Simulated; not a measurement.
# O6V4, PBE +U: a self-consistent calculation at fixed positions

Program: an electronic-structure code (development build), plane waves with its own PAW datasets. The cell is strained, with displaced atoms. It was generated, and needn't be a real material.

## Input

Lengths are in Å, energies in eV and positions fractional. Keys for the starting density, mixing and convergence are left out.

```yaml
crystal:
  lattice:
    - [4.33033917, 2.51508783, -0.00879811]
    - [4.3338719, -2.5211617, -0.00504194]
    - [5.62053708, -0.00044539, -4.67649102]
  atoms:
    - { symbol: O, position: [0.17509004, 0.46970472, 0.27736478] }
    - { symbol: O, position: [0.50002092, 0.79979773, 0.27123167] }
    - { symbol: O, position: [0.80046495, 0.50639061, 0.75607096] }
    - { symbol: O, position: [0.48593994, 0.18168853, 0.76221806] }
    - { symbol: O, position: [0.19464776, 0.8420886, 0.73525703] }
    - { symbol: O, position: [0.81360716, 0.18490753, 0.2548246] }
    - { symbol: V, position: [0.73993922, 0.77581134, 0.96148466] }
    - { symbol: V, position: [0.2391388, 0.22836576, 0.53276483] }
    - { symbol: V, position: [0.25426293, 0.22460636, 0.04295314] }
    - { symbol: V, position: [0.78434023, 0.76231551, 0.4680353] }
kpoints:
  mp_grid: { grid: [5, 5, 4], shift: [0.5, 0.0, 0.5] }
magnetization:
  spin_polarized: false
scf:
  occupations: { method: fermi_dirac }
  lower_state_search: "off"
hamiltonian:
  pseudopotentials: { kind: paw }
  xc: pbe
  hubbard: { projectors: atomic, sites: [{ species: V, l: d, u_eff: 6.56 }] }
basis:
  ecutwfc: 420
```

## Result

- Free energy: -15021.8251 eV per cell, -1502.1825 eV per atom (its zero depends on the PAW datasets)
- Energy extrapolated to zero smearing: -15021.8123 eV per cell
- Valence electrons: 88
- k-points at the start of the run: 50
- Spin: not polarised

Electrons near each atom are the smooth valence density's integral over a sphere (radii in Å: O 0.95, V 1.40). The spheres may overlap, only waves up to 11 Å⁻¹ are summed, and the values aren't ionic charges.

| Atom | Electrons |
|---|---|
| O 1 | 5.91 |
| O 2 | 5.71 |
| O 3 | 5.84 |
| O 4 | 5.82 |
| O 5 | 6.25 |
| O 6 | 6.12 |
| V 7 | 13.56 |
| V 8 | 15.42 |
| V 9 | 14.09 |
| V 10 | 14.60 |

Eigenvalues of the Hubbard occupation matrices (for one spin):

- V 7 3d: 0.16 0.29 0.34 0.69 0.82
- V 8 3d: 0.22 0.37 0.50 0.60 0.77
- V 9 3d: 0.19 0.35 0.40 0.61 0.81
- V 10 3d: 0.17 0.37 0.46 0.57 0.80

Long-wave Fourier components of the smooth valence density, as its integral over the cell times exp(-iG·r), in electrons:

| h k l | d, Å | Re | Im |
|---|---|---|---|
| 0 0 1 | 4.668 | -1.90 | -0.19 |
| 1 1 1 | 4.174 | 0.64 | -0.59 |
| 0 1 1 | 4.139 | -0.04 | 0.16 |
| 1 0 1 | 4.138 | -4.51 | 0.17 |
| 0 1 0 | 3.728 | 3.67 | -0.87 |
| 1 0 0 | 3.720 | -0.69 | -0.47 |
| 1 1 2 | 3.631 | -37.4 | 0.92 |
| 1 1 0 | 2.765 | -29.9 | -1.55 |
| 1 0 2 | 2.708 | -10.1 | -0.80 |
| 0 1 2 | 2.706 | -8.04 | -0.46 |
| 1 -1 0 | 2.518 | 18.8 | -1.48 |
| 1 2 2 | 2.506 | -8.71 | 0.62 |
| 2 1 2 | 2.503 | -6.05 | 0.39 |
| 0 1 -1 | 2.374 | 2.14 | -1.73 |

This state isn't known to be the ground state.
